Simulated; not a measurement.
# Te4Y2, PBE: a self-consistent calculation at fixed positions

Program: an electronic-structure code (development build), plane waves with its own PAW datasets. The cell is a known structure type with other elements put in, at an estimated volume. It was generated, and needn't be a real material.

## Input

Lengths are in Å, energies in eV and positions fractional. Keys for the starting density, mixing and convergence are left out.

```yaml
crystal:
  lattice:
    - [4.515486, 0.0, 0.0]
    - [0.0, 4.515486, 0.0]
    - [0.0, 0.0, 9.094403]
  atoms:
    - { symbol: Te, position: [0.0, 0.0, 0.0] }
    - { symbol: Te, position: [0.5, 0.5, 0.0] }
    - { symbol: Te, position: [0.5, 0.0, 0.638] }
    - { symbol: Te, position: [0.0, 0.5, 0.362] }
    - { symbol: "Y", position: [0.5, 0.0, 0.275] }
    - { symbol: "Y", position: [0.0, 0.5, 0.725] }
kpoints:
  mp_grid: { grid: [4, 4, 2], shift: [0.5, 0.5, 0.5] }
magnetization:
  spin_polarized: false
scf:
  occupations: { method: fermi_dirac }
  lower_state_search: "off"
hamiltonian:
  pseudopotentials: { kind: paw }
  xc: pbe
basis:
  ecutwfc: 420
```

## Result

- Free energy: -35624.0334 eV per cell, -5937.3389 eV per atom (its zero depends on the PAW datasets)
- Energy extrapolated to zero smearing: -35623.9967 eV per cell
- Valence electrons: 86
- k-points at the start of the run: 3
- Spin: not polarised

Electrons near each atom are the smooth valence density's integral over a sphere (radii in Å: Te 1.40, Y 1.40). The spheres may overlap, only waves up to 11 Å⁻¹ are summed, and the values aren't ionic charges.

| Atom | Electrons |
|---|---|
| Te 1 | 14.07 |
| Te 2 | 14.07 |
| Te 3 | 14.15 |
| Te 4 | 14.15 |
| Y 5 | 8.69 |
| Y 6 | 8.69 |

Long-wave Fourier components of the smooth valence density, as its integral over the cell times exp(-iG·r), in electrons:

| h k l | d, Å | Re | Im |
|---|---|---|---|
| 0 0 1 | 9.094 | 7.39 | 0.00 |
| 0 0 2 | 4.547 | 6.52 | 0.00 |
| 0 1 1 | 4.044 | 0.00 | 4.32 |
| 0 1 -1 | 4.044 | 0.00 | -4.32 |
| 1 0 1 | 4.044 | 0.00 | -4.32 |
| 1 0 -1 | 4.044 | 0.00 | 4.32 |
| 0 1 2 | 3.204 | 0.00 | -16.3 |
| 0 1 -2 | 3.204 | 0.00 | 16.3 |
| 1 0 2 | 3.204 | 0.00 | 16.3 |
| 1 0 -2 | 3.204 | 0.00 | -16.3 |
| 1 1 0 | 3.193 | -11.1 | 0.00 |
| 1 -1 0 | 3.193 | -11.1 | 0.00 |
| 0 0 3 | 3.031 | 39.7 | 0.00 |
| 1 1 1 | 3.013 | 32.7 | 0.00 |

This state isn't known to be the ground state.
